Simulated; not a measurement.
# Sn4O4, r2SCAN: a self-consistent calculation at fixed positions

Program: an electronic-structure code (development build), plane waves with its own PAW datasets. The cell is a known structure type with other elements put in, at an estimated volume, with no exact symmetry. It was generated, and needn't be a real material.

## Input

Lengths are in Å, energies in eV and positions fractional. Keys for the starting density, mixing and convergence are left out.

```yaml
crystal:
  lattice:
    - [2.44963826, 2.82256435, 0.01533959]
    - [2.48293132, -2.85166671, 0.00633759]
    - [-0.04821014, -0.01750064, -10.98945042]
  atoms:
    - { symbol: Sn, position: [0.019661, 0.016, 0.9803] }
    - { symbol: Sn, position: [0.040263, 0.95791, 0.494129] }
    - { symbol: Sn, position: [0.502146, 0.531558, 0.740535] }
    - { symbol: Sn, position: [0.568288, 0.450853, 0.234158] }
    - { symbol: O, position: [0.434359, 0.965474, 0.643006] }
    - { symbol: O, position: [0.627721, 0.099257, 0.121329] }
    - { symbol: O, position: [0.055623, 0.527549, 0.635303] }
    - { symbol: O, position: [0.911138, 0.445238, 0.123445] }
kpoints:
  mp_grid: { grid: [5, 5, 2], shift: [0.0, 0.5, 0.0] }
magnetization:
  spin_polarized: false
scf:
  occupations: { method: fermi_dirac }
  lower_state_search: "off"
hamiltonian:
  pseudopotentials: { kind: paw }
  xc: r2scan
basis:
  ecutwfc: 500
```

## Result

- Free energy: -26419.2397 eV per cell, -3302.4050 eV per atom (its zero depends on the PAW datasets)
- Energy extrapolated to zero smearing: -26419.1999 eV per cell
- Valence electrons: 80
- k-points at the start of the run: 26
- Spin: not polarised

Electrons near each atom are the smooth valence density's integral over a sphere (radii in Å: Sn 1.40, O 0.95). The spheres may overlap, only waves up to 11 Å⁻¹ are summed, and the values aren't ionic charges.

| Atom | Electrons |
|---|---|
| Sn 1 | 12.04 |
| Sn 2 | 12.01 |
| Sn 3 | 12.35 |
| Sn 4 | 13.03 |
| O 5 | 5.71 |
| O 6 | 5.82 |
| O 7 | 5.70 |
| O 8 | 5.86 |

Long-wave Fourier components of the smooth valence density, as its integral over the cell times exp(-iG·r), in electrons:

| h k l | d, Å | Re | Im |
|---|---|---|---|
| 0 0 1 | 10.989 | 1.30 | 2.10 |
| 0 0 2 | 5.495 | -1.78 | -21.7 |
| 0 1 0 | 3.744 | -0.48 | -2.05 |
| 1 0 0 | 3.701 | 1.25 | 2.92 |
| 0 0 3 | 3.663 | 0.45 | -0.18 |
| 0 1 -1 | 3.549 | 8.40 | -9.12 |
| 0 1 1 | 3.539 | -9.15 | -6.85 |
| 1 0 -1 | 3.517 | -10.5 | 8.71 |
| 1 0 1 | 3.498 | 10.6 | 7.45 |
| 0 1 -2 | 3.101 | 34.3 | -4.01 |
| 0 1 2 | 3.088 | 28.9 | 7.45 |
| 1 0 -2 | 3.082 | 28.7 | -9.82 |
| 1 0 2 | 3.057 | 35.1 | -1.63 |
| 1 -1 0 | 2.837 | 10.8 | -8.01 |

This state isn't known to be the ground state.
